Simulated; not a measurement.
# Ru2Al2NbTe2, PBE with spin-orbit coupling: a self-consistent calculation at fixed positions

Program: an electronic-structure code (development build), plane waves with its own PAW datasets. The cell is a stack of two films. It was generated, and needn't be a real material.

## Input

Lengths are in Å, energies in eV and positions fractional. Keys for the starting density, mixing and convergence are left out.

```yaml
crystal:
  lattice:
    - [4.133534, -0.020578, -0.01295]
    - [-0.023258, 4.708619, -0.023606]
    - [-0.02216, -0.035741, 7.083099]
  atoms:
    - { symbol: Ru, position: [0.956507, 0.3669, 0.304936], spin: 2, spin_axis: [-0.00313, -0.00505, 0.99998] }
    - { symbol: Ru, position: [0.438472, 0.877079, 0.303747], spin: 2, spin_axis: [-0.00313, -0.00505, 0.99998] }
    - { symbol: Al, position: [0.444248, 0.353628, 0.101743] }
    - { symbol: Nb, position: [0.938548, 0.879652, 0.096064], spin: 1, spin_axis: [-0.00313, -0.00505, 0.99998] }
    - { symbol: Al, position: [0.372103, 0.43307, 0.491294] }
    - { symbol: Te, position: [0.88576, 0.680322, 0.683382] }
    - { symbol: Te, position: [0.378238, 0.168699, 0.845278] }
kpoints:
  mp_grid: { grid: [4, 4, 3], shift: [0.5, 0.0, 0.0] }
magnetization:
  noncollinear: true
  spin_orbit: true
scf:
  occupations: { method: fermi_dirac }
hamiltonian:
  pseudopotentials: { kind: paw_fr }
  xc: pbe
basis:
  ecutwfc: 420
```

## Result

- Free energy: -31350.9980 eV per cell, -4478.7140 eV per atom (its zero depends on the PAW datasets)
- Energy extrapolated to zero smearing: -31350.9362 eV per cell
- Valence electrons: 83
- k-points at the start of the run: 48
- Spin: spinor wavefunctions, with every site's spin moment under 0.01 μB

Electrons near each atom are the smooth valence density's integral over a sphere (radii in Å: Ru 1.40, Al 1.40, Nb 1.40, Te 1.40). The spheres may overlap, only waves up to 11 Å⁻¹ are summed, and the values aren't ionic charges.

| Atom | Electrons |
|---|---|
| Ru 1 | 15.36 |
| Ru 2 | 15.20 |
| Al 3 | 3.07 |
| Nb 4 | 11.36 |
| Al 5 | 2.65 |
| Te 6 | 14.14 |
| Te 7 | 14.53 |

Long-wave Fourier components of the smooth valence density, as its integral over the cell times exp(-iG·r), in electrons:

| h k l | d, Å | Re | Im |
|---|---|---|---|
| 0 0 1 | 7.083 | 1.43 | -10.5 |
| 0 1 0 | 4.708 | 6.12 | 4.52 |
| 1 0 0 | 4.133 | 7.11 | 0.24 |
| 0 1 -1 | 3.939 | 9.53 | -1.67 |
| 0 1 1 | 3.903 | 11.7 | -8.45 |
| 1 0 -1 | 3.580 | -1.97 | -0.76 |
| 1 0 1 | 3.560 | -1.97 | -6.94 |
| 0 0 2 | 3.541 | -24.4 | 7.66 |
| 1 -1 0 | 3.122 | -5.01 | -12.2 |
| 1 1 0 | 3.091 | -23.2 | -3.91 |
| 1 -1 1 | 2.858 | 32.1 | 9.39 |
| 1 -1 -1 | 2.854 | -11.2 | -22.4 |
| 1 1 -1 | 2.845 | 20.7 | 18.9 |
| 0 1 -2 | 2.844 | -15.7 | -3.96 |

This state isn't known to be the ground state.
